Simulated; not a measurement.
# Mg4Cd2S4, a composed functional: a self-consistent calculation at fixed positions

Program: an electronic-structure code (development build), plane waves with its own PAW datasets. The cell is a known structure type with other elements put in, at an estimated volume. It was generated, and needn't be a real material.

## Input

Lengths are in Å, energies in eV and positions fractional. Keys for the starting density, mixing and convergence are left out.

```yaml
crystal:
  lattice:
    - [4.032156, 0.0, 0.0]
    - [2.016078, -7.641051, 0.0]
    - [0.0, 0.0, -7.070541]
  atoms:
    - { symbol: Mg, position: [0.29573, 0.40854, 0.3946] }
    - { symbol: Mg, position: [0.70427, 0.59146, 0.8946] }
    - { symbol: Mg, position: [0.46203, 0.07594, 0.72941] }
    - { symbol: Mg, position: [0.53797, 0.92406, 0.22941] }
    - { symbol: Cd, position: [0.09416, 0.81168, 0.58027] }
    - { symbol: Cd, position: [0.90584, 0.18832, 0.08027] }
    - { symbol: S, position: [0.06019, 0.87962, 0.92981] }
    - { symbol: S, position: [0.93981, 0.12038, 0.42981] }
    - { symbol: S, position: [0.329, 0.342, 0.99993] }
    - { symbol: S, position: [0.671, 0.658, 0.49993] }
kpoints:
  mp_grid: { grid: [3, 1, 2], shift: [0, 0, 0] }
magnetization:
  spin_polarized: false
scf:
  occupations: { method: cold, width: 0.1021 }
hamiltonian:
  pseudopotentials: { kind: paw }
  xc:
    exchange: pbe
    correlation: pbe
    exx: [{ coeff: 0.169, omega: 0.471 }, { coeff: 0.13 }]
basis:
  ecutwfc: 420
```

## Result

The hybrid ran on the mesh above. Its free energy and density were then corrected to a 5×3×3 mesh, by adding the change that a PBE run showed between the two meshes.

- Free energy: -27821.9262 eV per cell, -2782.1926 eV per atom (its zero depends on the PAW datasets)
- Valence electrons: 104
- k-points at the start of the run: 4
- Spin: not polarised

Electrons near each atom are the smooth valence density's integral over a sphere (radii in Å: Mg 1.40, Cd 1.40, S 1.32). The spheres may overlap, only waves up to 11 Å⁻¹ are summed, and the values aren't ionic charges.

| Atom | Electrons |
|---|---|
| Mg 1 | 8.72 |
| Mg 2 | 8.72 |
| Mg 3 | 8.78 |
| Mg 4 | 8.78 |
| Cd 5 | 18.99 |
| Cd 6 | 18.99 |
| S 7 | 5.32 |
| S 8 | 5.32 |
| S 9 | 5.41 |
| S 10 | 5.41 |

Long-wave Fourier components of the smooth valence density, as its integral over the cell times exp(-iG·r), in electrons:

| h k l | d, Å | Re | Im |
|---|---|---|---|
| 0 1 0 | 7.641 | 16.9 | 0.00 |
| 0 1 1 | 5.190 | -16.0 | -21.4 |
| 0 1 -1 | 5.190 | 16.0 | -21.4 |
| 1 0 0 | 3.899 | 9.45 | 0.00 |
| 1 1 0 | 3.899 | 9.45 | 0.00 |
| 0 2 0 | 3.821 | -9.17 | 0.00 |
| 0 0 2 | 3.535 | 15.9 | -9.23 |
| 1 0 1 | 3.414 | 3.58 | 18.1 |
| 1 0 -1 | 3.414 | -3.58 | 18.1 |
| 1 1 1 | 3.414 | -3.59 | -18.1 |
| 1 1 -1 | 3.414 | 3.59 | -18.1 |
| 0 2 1 | 3.361 | 7.68 | -15.4 |
| 0 2 -1 | 3.361 | -7.68 | -15.4 |
| 0 1 2 | 3.208 | -10.3 | -20.7 |

This state isn't known to be the ground state.
